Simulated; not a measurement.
# Sn2Ta6, PBE: a self-consistent calculation at fixed positions

Program: an electronic-structure code (development build), plane waves with its own PAW datasets. The cell matches entry 4123983 of the Crystallography Open Database, at 1.020 times its volume per atom.

## Input

Lengths are in Å, energies in eV and positions fractional. Keys for the starting density, mixing and convergence are left out.

```yaml
crystal:
  lattice:
    - [5.311493, 0.0, 0.0]
    - [0.0, 5.311493, 0.0]
    - [0.0, 0.0, 5.311493]
  atoms:
    - { symbol: Sn, position: [0.0, 0.0, 0.0] }
    - { symbol: Sn, position: [0.5, 0.5, 0.5] }
    - { symbol: Ta, position: [0.25, 0.0, 0.5] }
    - { symbol: Ta, position: [0.5, 0.75, 0.0] }
    - { symbol: Ta, position: [0.75, 0.0, 0.5] }
    - { symbol: Ta, position: [0.5, 0.25, 0.0] }
    - { symbol: Ta, position: [0.0, 0.5, 0.75] }
    - { symbol: Ta, position: [0.0, 0.5, 0.25] }
kpoints:
  mp_grid: { grid: [4, 4, 4], shift: [0.0, 0.0, 0.0] }
magnetization:
  spin_polarized: false
scf:
  occupations: { method: gaussian, width: 0.047 }
  lower_state_search: "off"
hamiltonian:
  pseudopotentials: { kind: paw }
  xc: pbe
basis:
  ecutwfc: 420
```

## Result

- Free energy: -71642.2303 eV per cell, -8955.2788 eV per atom (its zero depends on the PAW datasets)
- Energy extrapolated to zero smearing: -71642.2227 eV per cell
- Valence electrons: 106
- k-points at the start of the run: 10
- Spin: not polarised

Electrons near each atom are the smooth valence density's integral over a sphere (radii in Å: Sn 1.40, Ta 1.40). The spheres may overlap, only waves up to 11 Å⁻¹ are summed, and the values aren't ionic charges.

| Atom | Electrons |
|---|---|
| Sn 1 | 12.60 |
| Sn 2 | 12.60 |
| Ta 3 | 11.28 |
| Ta 4 | 11.28 |
| Ta 5 | 11.28 |
| Ta 6 | 11.28 |
| Ta 7 | 11.28 |
| Ta 8 | 11.28 |

Long-wave Fourier components of the smooth valence density, as its integral over the cell times exp(-iG·r), in electrons:

| h k l | d, Å | Re | Im |
|---|---|---|---|
| 0 1 1 | 3.756 | 2.78 | 0.00 |
| 0 1 -1 | 3.756 | 2.78 | 0.00 |
| 1 0 1 | 3.756 | 2.78 | 0.00 |
| 1 0 -1 | 3.756 | 2.78 | 0.00 |
| 1 1 0 | 3.756 | 2.78 | 0.00 |
| 1 -1 0 | 3.756 | 2.78 | 0.00 |
| 0 0 2 | 2.656 | 25.9 | 0.00 |
| 0 2 0 | 2.656 | 25.9 | 0.00 |
| 2 0 0 | 2.656 | 25.9 | 0.00 |
| 0 1 2 | 2.375 | 18.6 | 0.00 |
| 0 1 -2 | 2.375 | 18.6 | 0.00 |
| 0 2 1 | 2.375 | -18.6 | 0.00 |
| 0 2 -1 | 2.375 | -18.6 | 0.00 |
| 1 0 2 | 2.375 | -18.6 | 0.00 |

This state isn't known to be the ground state.
